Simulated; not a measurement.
# LiAlO2, HSE06: a self-consistent calculation at fixed positions

Program: an electronic-structure code (development build), plane waves with its own PAW datasets. The cell is strained, with displaced atoms. It was generated, and needn't be a real material.

## Input

Lengths are in Å, energies in eV and positions fractional. Keys for the starting density, mixing and convergence are left out.

```yaml
crystal:
  lattice:
    - [1.460187, 2.441086, -0.071634]
    - [-1.422322, 2.419224, -0.014133]
    - [-0.109924, -1.703894, 4.508549]
  atoms:
    - { symbol: Li, position: [0.017606, 0.996873, 0.022398] }
    - { symbol: Al, position: [0.481414, 0.525886, 0.5482] }
    - { symbol: O, position: [0.261659, 0.279759, 0.721799] }
    - { symbol: O, position: [0.850351, 0.682702, 0.283207] }
kpoints:
  mp_grid: { grid: [5, 5, 3], shift: [0, 0, 0] }
magnetization:
  spin_polarized: false
scf:
  occupations: { method: fermi_dirac }
hamiltonian:
  pseudopotentials: { kind: paw }
  xc: hse06
basis:
  ecutwfc: 420
```

## Result

The hybrid ran on the mesh above. Its free energy and density were then corrected to a 7×7×4 mesh, by adding the change that a PBE run showed between the two meshes.

- Free energy: -1882.0260 eV per cell, -470.5065 eV per atom (its zero depends on the PAW datasets)
- Valence electrons: 18
- k-points at the start of the run: 38
- Spin: not polarised

Electrons near each atom are the smooth valence density's integral over a sphere (radii in Å: Li 1.40, Al 1.40, O 0.95). The spheres may overlap, only waves up to 11 Å⁻¹ are summed, and the values aren't ionic charges.

| Atom | Electrons |
|---|---|
| Li 1 | 3.83 |
| Al 2 | 4.57 |
| O 3 | 6.00 |
| O 4 | 5.87 |

Long-wave Fourier components of the smooth valence density, as the integral over the cell of the density times exp(-iG·r), in electrons:

| h k l | d, Å | Re | Im |
|---|---|---|---|
| 0 0 1 | 4.475 | -1.05 | -0.02 |
| 0 1 0 | 2.429 | -0.78 | -0.25 |
| 1 0 0 | 2.428 | 3.60 | -1.01 |
| 1 1 -1 | 2.405 | 3.26 | -0.31 |
| 1 0 -1 | 2.380 | -5.49 | 2.69 |
| 0 1 -1 | 2.299 | -4.75 | -0.59 |
| 1 1 0 | 2.258 | -5.38 | 1.59 |
| 0 0 2 | 2.237 | -5.00 | -0.30 |
| 1 1 -2 | 2.002 | 6.94 | -0.92 |
| 0 1 1 | 2.002 | 7.58 | 0.45 |
| 1 0 1 | 1.952 | 6.29 | -2.23 |
| 1 0 -2 | 1.878 | 2.12 | 0.11 |
| 0 1 -2 | 1.800 | 4.81 | 1.02 |
| 1 1 1 | 1.770 | 2.30 | -0.65 |

This state isn't known to be the ground state.
